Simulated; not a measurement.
# Bi2Mg2Ba, PBE: a self-consistent calculation at fixed positions

Program: an electronic-structure code (development build), plane waves with its own PAW datasets. The cell is strained, with displaced atoms. It was generated, and needn't be a real material.

## Input

Lengths are in Å, energies in eV and positions fractional. Keys for the starting density, mixing and convergence are left out.

```yaml
crystal:
  lattice:
    - [2.619364, 4.17452, 0.135135]
    - [-2.250808, 3.961734, -0.080737]
    - [0.365118, 0.05312, 8.402592]
  atoms:
    - { symbol: Bi, position: [0.354416, 0.325311, 0.263368] }
    - { symbol: Bi, position: [0.69172, 0.651966, 0.739777] }
    - { symbol: Mg, position: [0.362838, 0.305594, 0.642468] }
    - { symbol: Mg, position: [0.675278, 0.676298, 0.379466] }
    - { symbol: Ba, position: [0.002817, 0.994736, 0.044124] }
kpoints:
  mp_grid: { grid: [4, 5, 2], shift: [0.5, 0.0, 0.5] }
magnetization:
  spin_polarized: false
scf:
  occupations: { method: fermi_dirac }
  lower_state_search: "off"
hamiltonian:
  pseudopotentials: { kind: paw }
  xc: pbe
basis:
  ecutwfc: 420
```

## Result

- Free energy: -34592.9128 eV per cell, -6918.5826 eV per atom (its zero depends on the PAW datasets)
- Energy extrapolated to zero smearing: -34592.9096 eV per cell
- Valence electrons: 60
- k-points at the start of the run: 20
- Spin: not polarised

Electrons near each atom are the smooth valence density's integral over a sphere (radii in Å: Bi 1.40, Mg 1.40, Ba 1.40). The spheres may overlap, only waves up to 11 Å⁻¹ are summed, and the values aren't ionic charges.

| Atom | Electrons |
|---|---|
| Bi 1 | 13.08 |
| Bi 2 | 13.02 |
| Mg 3 | 8.87 |
| Mg 4 | 8.87 |
| Ba 5 | 7.39 |

Long-wave Fourier components of the smooth valence density, as the integral over the cell of the density times exp(-iG·r), in electrons:

| h k l | d, Å | Re | Im |
|---|---|---|---|
| 0 0 1 | 8.378 | -6.59 | -1.37 |
| 1 0 0 | 4.329 | -13.9 | 2.52 |
| 0 0 2 | 4.189 | -17.7 | -2.31 |
| 1 1 0 | 4.056 | -13.6 | 1.39 |
| 0 1 0 | 4.005 | -11.7 | -0.95 |
| 1 0 1 | 3.980 | 3.26 | -1.80 |
| 1 0 -1 | 3.724 | 18.4 | -1.01 |
| 0 1 -1 | 3.714 | 15.6 | 2.04 |
| 1 1 1 | 3.661 | 18.0 | -2.11 |
| 1 1 -1 | 3.640 | 3.59 | 2.44 |
| 0 1 1 | 3.521 | 3.39 | -2.17 |
| 1 0 2 | 3.141 | 2.29 | -0.80 |
| 0 1 -2 | 2.999 | 22.1 | 5.08 |
| 1 1 2 | 2.925 | 20.4 | -4.68 |

This state isn't known to be the ground state.
